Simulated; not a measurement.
# Mg2Pb2Li4, PBE: a self-consistent calculation at fixed positions

Program: an electronic-structure code (development build), plane waves with its own PAW datasets. The cell is strained, with displaced atoms. It was generated, and needn't be a real material.

## Input

Lengths are in Å, energies in eV and positions fractional. Keys for the starting density, mixing and convergence are left out.

```yaml
crystal:
  lattice:
    - [-3.36749, 6.761485, 3.373143]
    - [3.347764, -0.015506, 3.38443]
    - [3.290293, 3.321161, 0.041966]
  atoms:
    - { symbol: Mg, position: [0.024306, 0.022565, 0.912116] }
    - { symbol: Mg, position: [0.512864, 0.499232, 0.006404] }
    - { symbol: Pb, position: [0.266138, 0.640189, 0.579941] }
    - { symbol: Pb, position: [0.742595, 0.167529, 0.479133] }
    - { symbol: Li, position: [0.122424, 0.392168, 0.304519] }
    - { symbol: Li, position: [0.657766, 0.817594, 0.289817] }
    - { symbol: Li, position: [0.364486, 0.069873, 0.860627] }
    - { symbol: Li, position: [0.887651, 0.57407, 0.778485] }
kpoints:
  mp_grid: { grid: [3, 5, 5], shift: [0.0, 0.0, 0.0] }
magnetization:
  spin_polarized: false
scf:
  occupations: { method: fermi_dirac }
  lower_state_search: "off"
hamiltonian:
  pseudopotentials: { kind: paw }
  xc: pbe
basis:
  ecutwfc: 420
```

## Result

- Free energy: -28480.0545 eV per cell, -3560.0068 eV per atom (its zero depends on the PAW datasets)
- Energy extrapolated to zero smearing: -28480.0200 eV per cell
- Valence electrons: 60
- k-points at the start of the run: 38
- Spin: not polarised

Electrons near each atom are the smooth valence density's integral over a sphere (radii in Å: Mg 1.40, Pb 1.40, Li 1.40). The spheres may overlap, only waves up to 11 Å⁻¹ are summed, and the values aren't ionic charges.

| Atom | Electrons |
|---|---|
| Mg 1 | 8.93 |
| Mg 2 | 8.87 |
| Pb 3 | 12.22 |
| Pb 4 | 12.19 |
| Li 5 | 2.86 |
| Li 6 | 2.90 |
| Li 7 | 2.84 |
| Li 8 | 2.79 |

Long-wave Fourier components of the smooth valence density, as the integral over the cell of the density times exp(-iG·r), in electrons:

| h k l | d, Å | Re | Im |
|---|---|---|---|
| 1 0 0 | 7.771 | -1.19 | -0.51 |
| 0 1 0 | 4.059 | -2.24 | -1.44 |
| 0 1 1 | 4.013 | -3.03 | 1.50 |
| 1 0 1 | 4.003 | 5.96 | 1.96 |
| 1 -1 0 | 3.894 | 0.02 | 10.2 |
| 2 0 0 | 3.885 | -4.21 | -2.47 |
| 1 1 1 | 3.870 | -0.64 | -5.90 |
| 0 0 1 | 3.806 | -2.50 | 6.74 |
| 1 1 0 | 3.360 | 20.9 | 5.00 |
| 2 0 1 | 3.354 | 22.0 | 0.34 |
| 1 -1 -1 | 3.323 | 21.1 | -12.0 |
| 2 -1 0 | 3.096 | 1.63 | -0.90 |
| 2 1 1 | 3.092 | 5.85 | 4.24 |
| 1 0 -1 | 3.032 | -6.21 | -5.71 |

This state isn't known to be the ground state.
